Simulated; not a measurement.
# S2NaCr, r2SCAN: a self-consistent calculation at fixed positions

Program: an electronic-structure code (development build), plane waves with its own PAW datasets. The cell matches entry 1539842 of the Crystallography Open Database, at 0.987 times its volume per atom.

## Input

Lengths are in Å, energies in eV and positions fractional. Keys for the starting density, mixing and convergence are left out.

```yaml
crystal:
  lattice:
    - [3.494654, 0.0, 0.0]
    - [-1.747327, 3.02646, 0.0]
    - [-1.747327, 1.00882, 6.494809]
  atoms:
    - { symbol: S, position: [0.264, 0.736, 0.792] }
    - { symbol: S, position: [0.736, 0.264, 0.208] }
    - { symbol: Na, position: [0.5, 0.5, 0.5] }
    - { symbol: Cr, position: [0.0, 0.0, 0.0] }
kpoints:
  mp_grid: { grid: [6, 6, 3], shift: [0.0, 0.0, 0.0] }
magnetization:
  spin_polarized: false
scf:
  occupations: { method: fermi_dirac }
  lower_state_search: "off"
hamiltonian:
  pseudopotentials: { kind: paw }
  xc: r2scan
basis:
  ecutwfc: 500
```

## Result

- Free energy: -6685.8700 eV per cell, -1671.4675 eV per atom (its zero depends on the PAW datasets)
- Energy extrapolated to zero smearing: -6685.7726 eV per cell
- Valence electrons: 35
- k-points at the start of the run: 34
- Spin: not polarised

Electrons near each atom are the smooth valence density's integral over a sphere (radii in Å: S 1.32, Na 1.40, Cr 1.40). The spheres may overlap, only waves up to 11 Å⁻¹ are summed, and the values aren't ionic charges.

| Atom | Electrons |
|---|---|
| S 1 | 5.45 |
| S 2 | 5.45 |
| Na 3 | 8.36 |
| Cr 4 | 13.35 |

Long-wave Fourier components of the smooth valence density, as its integral over the cell times exp(-iG·r), in electrons:

| h k l | d, Å | Re | Im |
|---|---|---|---|
| 0 0 1 | 6.495 | 7.06 | 0.00 |
| 0 0 2 | 3.247 | 11.4 | 0.00 |
| 1 0 0 | 2.991 | 2.22 | 0.00 |
| 1 -1 -1 | 2.991 | 2.22 | 0.00 |
| 0 1 0 | 2.991 | 2.22 | 0.00 |
| 1 -1 0 | 2.890 | 10.8 | 0.00 |
| 0 1 1 | 2.890 | 10.8 | 0.00 |
| 1 0 -1 | 2.890 | 10.8 | 0.00 |
| 0 1 -1 | 2.571 | 18.1 | 0.00 |
| 1 0 1 | 2.571 | 18.1 | 0.00 |
| 1 -1 -2 | 2.571 | 18.1 | 0.00 |
| 1 -1 1 | 2.390 | 0.53 | 0.00 |
| 0 1 2 | 2.390 | 0.53 | 0.00 |
| 1 0 -2 | 2.390 | 0.53 | 0.00 |

This state isn't known to be the ground state.
